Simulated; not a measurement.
# Pb6Al2P4, a composed functional: a self-consistent calculation at fixed positions

Program: an electronic-structure code (development build), plane waves with its own PAW datasets. The cell is a known structure type with other elements put in, then strained and with its atoms displaced. It was generated, and needn't be a real material.

## Input

Lengths are in Å, energies in eV and positions fractional. Keys for the starting density, mixing and convergence are left out.

```yaml
crystal:
  lattice:
    - [0.042742, -0.014245, 6.320112]
    - [6.997555, 0.006165, 0.047638]
    - [3.483411, 6.830572, -3.151701]
  atoms:
    - { symbol: Pb, position: [0.237652, 0.54052, 0.975233] }
    - { symbol: Pb, position: [0.767629, 0.487962, 0.021603] }
    - { symbol: Al, position: [0.286211, 0.01051, 0.004453] }
    - { symbol: Al, position: [0.77336, 0.979636, 0.000412] }
    - { symbol: P, position: [0.070958, 0.090572, 0.175664] }
    - { symbol: P, position: [0.926332, 0.898077, 0.763009] }
    - { symbol: P, position: [0.371474, 0.292708, 0.788269] }
    - { symbol: P, position: [0.603045, 0.702163, 0.207898] }
    - { symbol: Pb, position: [0.320973, 0.029047, 0.616402] }
    - { symbol: Pb, position: [0.700705, 0.013879, 0.3588] }
    - { symbol: Pb, position: [0.177372, 0.649151, 0.393278] }
    - { symbol: Pb, position: [0.823954, 0.424431, 0.579556] }
kpoints:
  mp_grid: { grid: [3, 3, 3], shift: [0.5, 0.0, 0.5] }
magnetization:
  spin_polarized: false
scf:
  occupations: { method: cold, width: 0.1474 }
  lower_state_search: "off"
hamiltonian:
  pseudopotentials: { kind: paw }
  xc: { exchange: { slater: 0.49, rpbe: 0.51 }, correlation: lyp }
basis:
  ecutwfc: 420
```

## Result

- Free energy: -74197.7542 eV per cell, -6183.1462 eV per atom (its zero depends on the PAW datasets)
- Energy extrapolated to zero smearing: -74197.7580 eV per cell
- Valence electrons: 110
- k-points at the start of the run: 14
- Spin: not polarised

Electrons near each atom are the smooth valence density's integral over a sphere (radii in Å: Pb 1.40, Al 1.40, P 1.39). The spheres may overlap, only waves up to 11 Å⁻¹ are summed, and the values aren't ionic charges.

| Atom | Electrons |
|---|---|
| Pb 1 | 12.05 |
| Pb 2 | 11.98 |
| Al 3 | 2.26 |
| Al 4 | 2.14 |
| P 5 | 4.57 |
| P 6 | 4.37 |
| P 7 | 4.50 |
| P 8 | 4.55 |
| Pb 9 | 11.96 |
| Pb 10 | 11.98 |
| Pb 11 | 11.99 |
| Pb 12 | 11.98 |

Long-wave Fourier components of the smooth valence density, as its integral over the cell times exp(-iG·r), in electrons:

| h k l | d, Å | Re | Im |
|---|---|---|---|
| 0 0 1 | 6.820 | -4.20 | -2.39 |
| 0 1 1 | 6.230 | -7.38 | -1.00 |
| 0 1 0 | 6.221 | -8.92 | 3.32 |
| 1 0 -1 | 5.744 | -9.25 | -0.14 |
| 1 0 0 | 5.724 | 4.92 | 0.07 |
| 1 1 0 | 4.722 | -2.05 | 0.34 |
| 1 -1 -1 | 4.659 | -1.62 | 1.24 |
| 1 1 -1 | 3.886 | -6.56 | 5.42 |
| 1 1 1 | 3.878 | 12.7 | -4.43 |
| 1 -1 -2 | 3.855 | 8.44 | 0.24 |
| 1 -1 0 | 3.839 | -17.1 | -4.42 |
| 0 1 2 | 3.816 | -35.4 | 0.16 |
| 0 1 -1 | 3.809 | -24.8 | 2.35 |
| 1 0 -2 | 3.699 | 0.58 | -0.48 |

This state isn't known to be the ground state.
